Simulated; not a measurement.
# Se2CrCu, revPBE0: a self-consistent calculation at fixed positions

Program: an electronic-structure code (development build), plane waves with its own PAW datasets. The cell is strained, with displaced atoms. It was generated, and needn't be a real material.

## Input

Lengths are in Å, energies in eV and positions fractional. Keys for the starting density, mixing and convergence are left out.

```yaml
crystal:
  lattice:
    - [3.612017, -0.031544, -0.004917]
    - [-1.833326, 3.1329, 0.019941]
    - [-1.823751, 1.090272, 6.358458]
  atoms:
    - { symbol: Se, position: [0.231801, 0.745249, 0.790897] }
    - { symbol: Cr, position: [0.994753, 0.016405, 0.005071], spin: 3.0 }
    - { symbol: Cu, position: [0.137992, 0.848667, 0.437674], spin: 1.0 }
    - { symbol: Se, position: [0.740041, 0.259259, 0.204087] }
kpoints:
  mp_grid: { grid: [6, 6, 3], shift: [0, 0, 0] }
magnetization:
  spin_polarized: true
scf:
  occupations: { method: fermi_dirac, width: 0.1354 }
hamiltonian:
  pseudopotentials: { kind: paw }
  xc: revpbe0
basis:
  ecutwfc: 420
```

## Result

- Free energy: -20955.9226 eV per cell, -5238.9806 eV per atom (its zero depends on the PAW datasets)
- Energy extrapolated to zero smearing: -20955.9224 eV per cell
- Valence electrons: 65
- k-points at the start of the run: 56
- Spin: collinear
- Total spin moment of the cell: about 3.0 μB

Electrons near each atom are the smooth valence density's integral over a sphere (radii in Å: Se 1.40, Cr 1.40, Cu 1.40). The spheres may overlap, only waves up to 11 Å⁻¹ are summed, and the values aren't ionic charges. The spin moments are the program's own, from other spheres that don't overlap.

| Atom | Electrons | Spin moment, μB |
|---|---|---|
| Se 1 | 15.33 | -0.09 |
| Cr 2 | 13.53 | 2.82 |
| Cu 3 | 18.63 | 0.00 |
| Se 4 | 15.42 | -0.05 |

Long-wave Fourier components of the smooth valence density, as its integral over the cell times exp(-iG·r), in electrons:

| h k l | d, Å | Re | Im |
|---|---|---|---|
| 0 0 1 | 6.350 | 3.95 | -6.99 |
| 0 0 2 | 3.175 | 0.98 | 9.34 |
| 1 -1 -1 | 3.111 | 12.7 | 13.0 |
| 0 1 0 | 3.070 | 17.1 | 11.0 |
| 1 0 0 | 3.063 | 19.6 | -10.9 |
| 1 -1 0 | 2.983 | -16.0 | -15.1 |
| 0 1 1 | 2.972 | -15.2 | -15.5 |
| 1 0 -1 | 2.946 | -15.8 | 12.9 |
| 1 -1 -2 | 2.636 | 13.7 | -4.15 |
| 1 0 1 | 2.603 | 15.3 | 8.23 |
| 0 1 -1 | 2.595 | 15.5 | -8.38 |
| 0 1 2 | 2.426 | -3.25 | 11.4 |
| 1 -1 1 | 2.418 | 0.70 | 13.1 |
| 1 0 -2 | 2.401 | -3.16 | -12.8 |

This state isn't known to be the ground state.
